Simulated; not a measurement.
# BaNiFeO6, PBE: a self-consistent calculation at fixed positions

Program: an electronic-structure code (development build), plane waves with its own PAW datasets. The cell is a crystal's, with a point defect. It was generated, and needn't be a real material.

## Input

Lengths are in Å, energies in eV and positions fractional. Keys for the starting density, mixing and convergence are left out.

```yaml
crystal:
  lattice:
    - [0.100752, 4.006122, 3.881764]
    - [4.067984, 0.002703, 3.979813]
    - [4.036254, 4.07244, 0.034433]
  atoms:
    - { symbol: Ba, position: [0.249428, 0.219057, 0.253073] }
    - { symbol: Ni, position: [0.485069, 0.502204, 0.510781] }
    - { symbol: Fe, position: [0.996582, 0.044755, 0.967919] }
    - { symbol: O, position: [0.724745, 0.267633, 0.232483] }
    - { symbol: O, position: [0.255727, 0.742905, 0.232138] }
    - { symbol: O, position: [0.191468, 0.796855, 0.739392] }
    - { symbol: O, position: [0.744923, 0.208084, 0.748965] }
    - { symbol: O, position: [0.224216, 0.260865, 0.75382] }
    - { symbol: O, position: [0.755956, 0.75855, 0.214175] }
kpoints:
  mp_grid: { grid: [4, 4, 4], shift: [0.5, 0.5, 0.5] }
magnetization:
  spin_polarized: false
scf:
  occupations: { method: fermi_dirac }
  lower_state_search: "off"
hamiltonian:
  pseudopotentials: { kind: paw }
  xc: pbe
basis:
  ecutwfc: 420
```

## Result

- Free energy: -19666.2018 eV per cell, -2185.1335 eV per atom (its zero depends on the PAW datasets)
- Energy extrapolated to zero smearing: -19665.9463 eV per cell
- Valence electrons: 80
- k-points at the start of the run: 32
- Spin: not polarised

Electrons near each atom are the smooth valence density's integral over a sphere (radii in Å: Ba 1.40, Ni 1.38, Fe 1.40, O 0.95). The spheres may overlap, only waves up to 11 Å⁻¹ are summed, and the values aren't ionic charges.

| Atom | Electrons |
|---|---|
| Ba 1 | 7.41 |
| Ni 2 | 17.63 |
| Fe 3 | 16.57 |
| O 4 | 5.47 |
| O 5 | 5.41 |
| O 6 | 5.46 |
| O 7 | 5.48 |
| O 8 | 5.57 |
| O 9 | 5.42 |

Long-wave Fourier components of the smooth valence density, as its integral over the cell times exp(-iG·r), in electrons:

| h k l | d, Å | Re | Im |
|---|---|---|---|
| 1 1 1 | 4.652 | -4.45 | 4.76 |
| 0 1 0 | 4.650 | 0.54 | -9.40 |
| 0 0 1 | 4.597 | -0.39 | -2.12 |
| 1 0 0 | 4.497 | -0.31 | -6.63 |
| 1 0 1 | 4.037 | 31.4 | 7.87 |
| 0 1 1 | 4.000 | 32.2 | 0.56 |
| 1 1 0 | 3.912 | 31.8 | -0.98 |
| 1 1 2 | 2.867 | 18.7 | -1.31 |
| 1 2 1 | 2.845 | 17.0 | 0.51 |
| 0 1 -1 | 2.833 | 17.1 | -5.58 |
| 1 -1 0 | 2.817 | 18.8 | 2.66 |
| 2 1 1 | 2.786 | 17.8 | 1.71 |
| 1 0 -1 | 2.751 | 18.1 | -1.42 |
| 1 0 2 | 2.440 | -2.86 | 6.72 |

This state isn't known to be the ground state.
